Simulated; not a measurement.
# Se8Rh4Ni2, a composed functional: a self-consistent calculation at fixed positions

Program: an electronic-structure code (development build), plane waves with its own PAW datasets. The cell is strained, with displaced atoms. It was generated, and needn't be a real material.

## Input

Lengths are in Å, energies in eV and positions fractional. Keys for the starting density, mixing and convergence are left out.

```yaml
crystal:
  lattice:
    - [3.149106, 1.701019, 5.458242]
    - [6.13397, -1.797341, 0.017385]
    - [2.954914, 3.589907, -5.517453]
  atoms:
    - { symbol: Se, position: [0.291628, 0.959112, 0.818874] }
    - { symbol: Se, position: [0.777235, 0.469644, 0.335031] }
    - { symbol: Se, position: [0.206879, 0.575475, 0.667503] }
    - { symbol: Se, position: [0.703436, 0.077746, 0.16349] }
    - { symbol: Se, position: [0.316249, 0.962271, 0.30017] }
    - { symbol: Se, position: [0.824942, 0.461352, 0.851243] }
    - { symbol: Se, position: [0.200624, 0.546379, 0.198653] }
    - { symbol: Se, position: [0.674258, 0.057936, 0.668295] }
    - { symbol: Rh, position: [0.227446, 0.215635, 0.517064] }
    - { symbol: Rh, position: [0.710969, 0.73497, 0.014154] }
    - { symbol: Rh, position: [0.28902, 0.236718, 0.994723] }
    - { symbol: Rh, position: [0.76693, 0.778543, 0.480527] }
    - { symbol: Ni, position: [0.994499, 0.016883, 0.997674] }
    - { symbol: Ni, position: [0.536184, 0.469617, 0.505159] }
kpoints:
  mp_grid: { grid: [4, 4, 3], shift: [0.0, 0.5, 0.5] }
magnetization:
  spin_polarized: false
scf:
  occupations: { method: cold, width: 0.0109 }
  lower_state_search: "off"
hamiltonian:
  pseudopotentials: { kind: paw }
  xc: { exchange: { slater: 0.39, rpbe: 0.61 }, correlation: vwn5 }
basis:
  ecutwfc: 420
```

## Result

- Free energy: -80936.7500 eV per cell, -5781.1964 eV per atom (its zero depends on the PAW datasets)
- Energy extrapolated to zero smearing: -80936.7501 eV per cell
- Valence electrons: 232
- k-points at the start of the run: 24
- Spin: not polarised

Electrons near each atom are the smooth valence density's integral over a sphere (radii in Å: Se 1.40, Rh 1.40, Ni 1.38). The spheres may overlap, only waves up to 11 Å⁻¹ are summed, and the values aren't ionic charges.

| Atom | Electrons |
|---|---|
| Se 1 | 15.64 |
| Se 2 | 15.47 |
| Se 3 | 15.13 |
| Se 4 | 15.35 |
| Se 5 | 15.38 |
| Se 6 | 15.29 |
| Se 7 | 15.16 |
| Se 8 | 15.34 |
| Rh 9 | 16.71 |
| Rh 10 | 16.71 |
| Rh 11 | 16.72 |
| Rh 12 | 16.64 |
| Ni 13 | 17.81 |
| Ni 14 | 17.93 |

Long-wave Fourier components of the smooth valence density, as the integral over the cell of the density times exp(-iG·r), in electrons:

| h k l | d, Å | Re | Im |
|---|---|---|---|
| 0 0 1 | 6.197 | 0.73 | -2.64 |
| 1 0 -1 | 5.477 | 18.4 | -3.42 |
| 1 1 0 | 5.385 | -24.7 | -5.26 |
| 1 0 0 | 5.328 | -5.97 | 3.25 |
| 0 1 0 | 5.317 | 5.10 | -5.04 |
| 0 1 1 | 5.309 | 31.0 | 1.05 |
| 1 1 -1 | 4.133 | -1.18 | -6.43 |
| 1 1 1 | 3.999 | -0.98 | -5.81 |
| 1 -1 -1 | 3.560 | -1.06 | 6.63 |
| 1 0 -2 | 3.460 | 5.90 | 8.98 |
| 0 1 -1 | 3.384 | 23.5 | -3.77 |
| 0 1 2 | 3.378 | -2.85 | -14.2 |
| 1 0 1 | 3.349 | 27.7 | 0.58 |
| 2 1 -1 | 3.160 | 30.8 | -0.26 |

This state isn't known to be the ground state. Spin polarisation was switched off, and a magnetic state may lie much lower.
